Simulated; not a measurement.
# Si2Ir2Nd, a composed functional: a self-consistent calculation at fixed positions

Program: an electronic-structure code (development build), plane waves with its own PAW datasets. The cell is a known structure type with other elements put in, at an estimated volume. It was generated, and needn't be a real material.

## Input

Lengths are in Å, energies in eV and positions fractional. Keys for the starting density, mixing and convergence are left out.

```yaml
crystal:
  lattice:
    - [0.0, 4.137814, 0.0]
    - [4.137814, 0.0, 0.0]
    - [2.068907, 2.068907, -4.908729]
  atoms:
    - { symbol: Si, position: [0.375, 0.375, 0.25] }
    - { symbol: Si, position: [0.625, 0.625, 0.75] }
    - { symbol: Ir, position: [0.75, 0.25, 0.5] }
    - { symbol: Ir, position: [0.25, 0.75, 0.5] }
    - { symbol: Nd, position: [0.0, 0.0, 0.0] }
kpoints:
  mp_grid: { grid: [5, 5, 4], shift: [0.5, 0.5, 0.0] }
magnetization:
  spin_polarized: false
scf:
  occupations: { method: cold, width: 0.2821 }
hamiltonian:
  pseudopotentials: { kind: paw }
  xc: { exchange: r2scan, correlation: pbesol }
basis:
  ecutwfc: 500
```

## Result

- Free energy: -32564.8072 eV per cell, -6512.9614 eV per atom (its zero depends on the PAW datasets)
- Energy extrapolated to zero smearing: -32564.7714 eV per cell
- Valence electrons: 56
- k-points at the start of the run: 51 (the crystal's symmetry wasn't imposed)
- Spin: not polarised

Electrons near each atom are the smooth valence density's integral over a sphere (radii in Å: Si 1.40, Ir 1.40, Nd 1.40). The spheres may overlap, only waves up to 11 Å⁻¹ are summed, and the values aren't ionic charges.

| Atom | Electrons |
|---|---|
| Si 1 | 4.05 |
| Si 2 | 4.05 |
| Ir 3 | 16.29 |
| Ir 4 | 16.29 |
| Nd 5 | 11.56 |

Long-wave Fourier components of the smooth valence density, as its integral over the cell times exp(-iG·r), in electrons:

| h k l | d, Å | Re | Im |
|---|---|---|---|
| 0 0 1 | 4.909 | -17.4 | 0.00 |
| 0 1 0 | 3.813 | 5.85 | 0.00 |
| 0 1 1 | 3.813 | 5.85 | 0.00 |
| 1 0 0 | 3.813 | 5.85 | 0.00 |
| 1 0 1 | 3.813 | 5.85 | 0.00 |
| 1 1 1 | 2.926 | -11.3 | 0.00 |
| 1 -1 0 | 2.926 | -11.3 | 0.00 |
| 0 1 2 | 2.567 | 6.09 | 0.00 |
| 0 1 -1 | 2.567 | 6.09 | 0.00 |
| 1 0 2 | 2.567 | 6.09 | 0.00 |
| 1 0 -1 | 2.567 | 6.09 | 0.00 |
| 1 1 0 | 2.513 | 21.3 | 0.00 |
| 1 1 2 | 2.513 | 21.3 | 0.00 |
| 1 -1 1 | 2.513 | 21.3 | 0.00 |

This state isn't known to be the ground state.
